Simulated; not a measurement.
# Bi2As2O8, r2SCAN: a self-consistent calculation at fixed positions

Program: an electronic-structure code (development build), plane waves with its own PAW datasets. The cell is strained, with displaced atoms. It was generated, and needn't be a real material.

## Input

Lengths are in Å, energies in eV and positions fractional. Keys for the starting density, mixing and convergence are left out.

```yaml
crystal:
  lattice:
    - [0.006214, 5.005323, -0.071554]
    - [5.171324, 0.006214, -0.085831]
    - [2.68761, 2.588168, -6.056346]
  atoms:
    - { symbol: Bi, position: [0.50933, 0.498231, 0.995444] }
    - { symbol: Bi, position: [0.25917, 0.750791, 0.501609] }
    - { symbol: As, position: [0.99692, 0.982347, 0.000728] }
    - { symbol: As, position: [0.7557, 0.241339, 0.502547] }
    - { symbol: O, position: [0.238841, 0.285036, 0.85052] }
    - { symbol: O, position: [0.057729, 0.173522, 0.343418] }
    - { symbol: O, position: [0.931676, 0.868403, 0.84271] }
    - { symbol: O, position: [0.627291, 0.479029, 0.342052] }
    - { symbol: O, position: [0.52233, 0.950003, 0.675884] }
    - { symbol: O, position: [0.705215, 0.063402, 0.164178] }
    - { symbol: O, position: [0.810328, 0.380222, 0.656746] }
    - { symbol: O, position: [0.130046, 0.781451, 0.153389] }
kpoints:
  mp_grid: { grid: [4, 4, 3], shift: [0.0, 0.5, 0.0] }
magnetization:
  spin_polarized: false
scf:
  occupations: { method: gaussian, width: 0.1987 }
  lower_state_search: "off"
hamiltonian:
  pseudopotentials: { kind: paw }
  xc: r2scan
basis:
  ecutwfc: 500
```

## Result

- Free energy: -39093.7740 eV per cell, -3257.8145 eV per atom (its zero depends on the PAW datasets)
- Energy extrapolated to zero smearing: -39093.7740 eV per cell
- Valence electrons: 108
- k-points at the start of the run: 24
- Spin: not polarised

Electrons near each atom are the smooth valence density's integral over a sphere (radii in Å: Bi 1.40, As 1.40, O 0.95). The spheres may overlap, only waves up to 11 Å⁻¹ are summed, and the values aren't ionic charges.

| Atom | Electrons |
|---|---|
| Bi 1 | 12.35 |
| Bi 2 | 12.34 |
| As 3 | 18.10 |
| As 4 | 17.70 |
| O 5 | 5.83 |
| O 6 | 5.85 |
| O 7 | 5.93 |
| O 8 | 5.86 |
| O 9 | 5.89 |
| O 10 | 5.84 |
| O 11 | 5.87 |
| O 12 | 6.00 |

Long-wave Fourier components of the smooth valence density, as its integral over the cell times exp(-iG·r), in electrons:

| h k l | d, Å | Re | Im |
|---|---|---|---|
| 0 0 1 | 5.973 | 0.71 | 0.72 |
| 0 1 1 | 4.802 | 7.03 | 8.13 |
| 0 1 0 | 4.688 | 8.75 | -5.69 |
| 1 0 1 | 4.662 | 6.69 | -8.03 |
| 1 0 0 | 4.570 | 6.54 | 7.95 |
| 1 1 1 | 3.598 | -0.89 | 2.96 |
| 1 -1 0 | 3.592 | 1.04 | -1.50 |
| 0 1 2 | 3.206 | 5.14 | -5.25 |
| 1 0 2 | 3.159 | 7.68 | 4.40 |
| 1 1 2 | 3.143 | 39.7 | -0.76 |
| 0 1 -1 | 3.105 | 5.81 | 7.17 |
| 1 -1 -1 | 3.082 | 38.7 | -2.18 |
| 1 -1 1 | 3.075 | 37.9 | -3.39 |
| 1 0 -1 | 3.074 | 5.80 | -4.54 |

This state isn't known to be the ground state.
